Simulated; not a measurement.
# Er2S4Rb2, a composed functional +U: a self-consistent calculation at fixed positions

Program: an electronic-structure code (development build), plane waves with its own PAW datasets. The cell is a known structure type with other elements put in, at an estimated volume. It was generated, and needn't be a real material.

## Input

Lengths are in Å, energies in eV and positions fractional. Keys for the starting density, mixing and convergence are left out.

```yaml
crystal:
  lattice:
    - [0.0, 6.984702, 0.0]
    - [4.032624, 0.0, 0.0]
    - [0.0, -2.328234, 7.606417]
  atoms:
    - { symbol: Er, position: [0.0, 0.5, 0.5], spin: 3.0 }
    - { symbol: Er, position: [0.5, 0.0, 0.5], spin: -3.0 }
    - { symbol: S, position: [0.2309, 0.0, 0.6927] }
    - { symbol: S, position: [0.7309, 0.5, 0.6927] }
    - { symbol: S, position: [0.2691, 0.5, 0.3073] }
    - { symbol: S, position: [0.7691, 0.0, 0.3073] }
    - { symbol: Rb, position: [0.0, 0.0, 0.0] }
    - { symbol: Rb, position: [0.5, 0.5, 0.0] }
kpoints:
  mp_grid: { grid: [3, 5, 3], shift: [0.5, 0.5, 0.5] }
magnetization:
  spin_polarized: true
scf:
  occupations: { method: methfessel_paxton, width: 0.0271 }
hamiltonian:
  pseudopotentials: { kind: paw }
  xc: { exchange: { slater: 0.61, rpbe: 0.39 }, correlation: vwn5 }
  hubbard:
    sites: [{ species: Er, l: f, u_eff: 4.83 }]
    projectors: all-electron-ortho-atomic
basis:
  ecutwfc: 420
```

## Result

- Free energy: -34002.8703 eV per cell, -4250.3588 eV per atom (its zero depends on the PAW datasets)
- Energy extrapolated to zero smearing: -34002.8703 eV per cell
- Valence electrons: 86
- k-points at the start of the run: 15
- Spin: collinear
- Total spin moment of the cell: about 0.0 μB

Electrons near each atom are the smooth valence density's integral over a sphere (radii in Å: Er 1.40, S 1.32, Rb 1.40). The spheres may overlap, only waves up to 11 Å⁻¹ are summed, and the values aren't ionic charges. The spin moments are the program's own, from other spheres that don't overlap.

| Atom | Electrons | Spin moment, μB |
|---|---|---|
| Er 1 | 19.78 | 2.95 |
| Er 2 | 19.78 | -2.95 |
| S 3 | 5.40 | 0.00 |
| S 4 | 5.40 | 0.00 |
| S 5 | 5.40 | 0.00 |
| S 6 | 5.40 | 0.00 |
| Rb 7 | 7.49 | 0.00 |
| Rb 8 | 7.49 | 0.00 |

Long-wave Fourier components of the smooth valence density, as its integral over the cell times exp(-iG·r), in electrons:

| h k l | d, Å | Re | Im |
|---|---|---|---|
| 0 0 1 | 7.606 | -32.5 | 0.00 |
| 0 0 2 | 3.803 | 32.1 | 0.00 |
| 1 1 0 | 3.452 | -19.7 | 0.00 |
| 1 -1 0 | 3.452 | -19.7 | 0.00 |
| 2 0 -1 | 3.452 | -19.7 | 0.00 |
| 1 1 -1 | 3.339 | 27.7 | 0.00 |
| 1 -1 -1 | 3.339 | 27.7 | 0.00 |
| 2 0 0 | 3.339 | 27.7 | 0.00 |
| 1 1 1 | 2.978 | 46.4 | 0.00 |
| 1 -1 1 | 2.978 | 46.4 | 0.00 |
| 2 0 -2 | 2.978 | 46.4 | 0.00 |
| 1 1 -2 | 2.773 | -14.5 | 0.00 |
| 1 -1 -2 | 2.773 | -14.5 | 0.00 |
| 2 0 1 | 2.773 | -14.5 | 0.00 |

This state isn't known to be the ground state. An open f shell has many self-consistent states, and a run often ends in a higher one.
